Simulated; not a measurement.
# NaNbO3, r2SCAN: a self-consistent calculation at fixed positions

Program: an electronic-structure code (development build), plane waves with its own PAW datasets. The cell matches entry 5910011 of the Crystallography Open Database, at 0.993 times its volume per atom.

## Input

Lengths are in Å, energies in eV and positions fractional. Keys for the starting density, mixing and convergence are left out.

```yaml
crystal:
  lattice:
    - [3.88018792, 0.0, 0.0]
    - [0.0, 3.88018792, 0.0]
    - [0.0, 0.0, 3.88018792]
  atoms:
    - { symbol: Na, position: [0.0, 0.0, 0.0] }
    - { symbol: Nb, position: [0.5, 0.5, 0.5] }
    - { symbol: O, position: [0.5, 0.5, 0.0] }
    - { symbol: O, position: [0.0, 0.5, 0.5] }
    - { symbol: O, position: [0.5, 0.0, 0.5] }
kpoints:
  mp_grid: { grid: [5, 5, 5], shift: [0.0, 0.0, 0.0] }
magnetization:
  spin_polarized: false
scf:
  occupations: { method: fermi_dirac }
  lower_state_search: "off"
hamiltonian:
  pseudopotentials: { kind: paw }
  xc: r2scan
basis:
  ecutwfc: 500
```

## Result

- Free energy: -7763.6225 eV per cell, -1552.7245 eV per atom (its zero depends on the PAW datasets)
- Energy extrapolated to zero smearing: -7763.6225 eV per cell
- Valence electrons: 40
- k-points at the start of the run: 10
- Spin: not polarised

Electrons near each atom are the smooth valence density's integral over a sphere (radii in Å: Na 1.40, Nb 1.40, O 0.95). The spheres may overlap, only waves up to 11 Å⁻¹ are summed, and the values aren't ionic charges.

| Atom | Electrons |
|---|---|
| Na 1 | 8.23 |
| Nb 2 | 12.35 |
| O 3 | 5.85 |
| O 4 | 5.85 |
| O 5 | 5.85 |

Long-wave Fourier components of the smooth valence density, as its integral over the cell times exp(-iG·r), in electrons:

| h k l | d, Å | Re | Im |
|---|---|---|---|
| 0 0 1 | 3.880 | -6.15 | 0.00 |
| 0 1 0 | 3.880 | -6.15 | 0.00 |
| 1 0 0 | 3.880 | -6.15 | 0.00 |
| 0 1 1 | 2.744 | 8.06 | 0.00 |
| 0 1 -1 | 2.744 | 8.06 | 0.00 |
| 1 0 1 | 2.744 | 8.06 | 0.00 |
| 1 0 -1 | 2.744 | 8.06 | 0.00 |
| 1 1 0 | 2.744 | 8.06 | 0.00 |
| 1 -1 0 | 2.744 | 8.06 | 0.00 |
| 1 1 1 | 2.240 | 11.8 | 0.00 |
| 1 1 -1 | 2.240 | 11.8 | 0.00 |
| 1 -1 1 | 2.240 | 11.8 | 0.00 |
| 1 -1 -1 | 2.240 | 11.8 | 0.00 |
| 0 0 2 | 1.940 | 17.6 | 0.00 |

This state isn't known to be the ground state.
